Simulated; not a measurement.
# In3Zr, PBE: a self-consistent calculation at fixed positions

Program: an electronic-structure code (development build), plane waves with its own PAW datasets. The cell is a crystal's, with a point defect. It was generated, and needn't be a real material.

## Input

Lengths are in Å, energies in eV and positions fractional. Keys for the starting density, mixing and convergence are left out.

```yaml
crystal:
  lattice:
    - [4.54269, 0.004093, -0.053116]
    - [0.004093, 4.652028, 0.015419]
    - [-0.053116, 0.015419, 4.581839]
  atoms:
    - { symbol: In, position: [0.99891, 0.00682, 0.014287] }
    - { symbol: Zr, position: [0.023025, 0.509157, 0.488956] }
    - { symbol: In, position: [0.490608, 0.001054, 0.475189] }
    - { symbol: In, position: [0.474359, 0.501364, 0.017158] }
kpoints:
  mp_grid: { grid: [4, 4, 4], shift: [0.0, 0.0, 0.5] }
magnetization:
  spin_polarized: false
scf:
  occupations: { method: fermi_dirac }
  lower_state_search: "off"
hamiltonian:
  pseudopotentials: { kind: paw }
  xc: pbe
basis:
  ecutwfc: 420
```

## Result

- Free energy: -20977.9075 eV per cell, -5244.4769 eV per atom (its zero depends on the PAW datasets)
- Energy extrapolated to zero smearing: -20977.8709 eV per cell
- Valence electrons: 51
- k-points at the start of the run: 32
- Spin: not polarised

Electrons near each atom are the smooth valence density's integral over a sphere (radii in Å: In 1.40, Zr 1.40). The spheres may overlap, only waves up to 11 Å⁻¹ are summed, and the values aren't ionic charges.

| Atom | Electrons |
|---|---|
| In 1 | 11.48 |
| Zr 2 | 9.89 |
| In 3 | 11.49 |
| In 4 | 11.50 |

Long-wave Fourier components of the smooth valence density, as its integral over the cell times exp(-iG·r), in electrons:

| h k l | d, Å | Re | Im |
|---|---|---|---|
| 0 1 0 | 4.652 | 1.47 | 0.09 |
| 0 0 1 | 4.581 | 1.51 | -4.13 |
| 1 0 0 | 4.542 | -1.43 | -3.36 |
| 0 1 1 | 3.275 | -1.65 | -1.25 |
| 1 0 -1 | 3.264 | 2.09 | -0.74 |
| 0 1 -1 | 3.253 | -1.65 | 0.05 |
| 1 1 0 | 3.253 | 1.78 | 1.84 |
| 1 -1 0 | 3.247 | 1.66 | 1.82 |
| 1 0 1 | 3.188 | 1.56 | 1.08 |
| 1 -1 -1 | 2.676 | 24.9 | 1.37 |
| 1 1 -1 | 2.667 | 24.8 | 0.03 |
| 1 1 1 | 2.637 | 24.7 | 0.18 |
| 1 -1 1 | 2.623 | 24.6 | 1.51 |
| 0 2 0 | 2.326 | 21.4 | -1.14 |

This state isn't known to be the ground state.
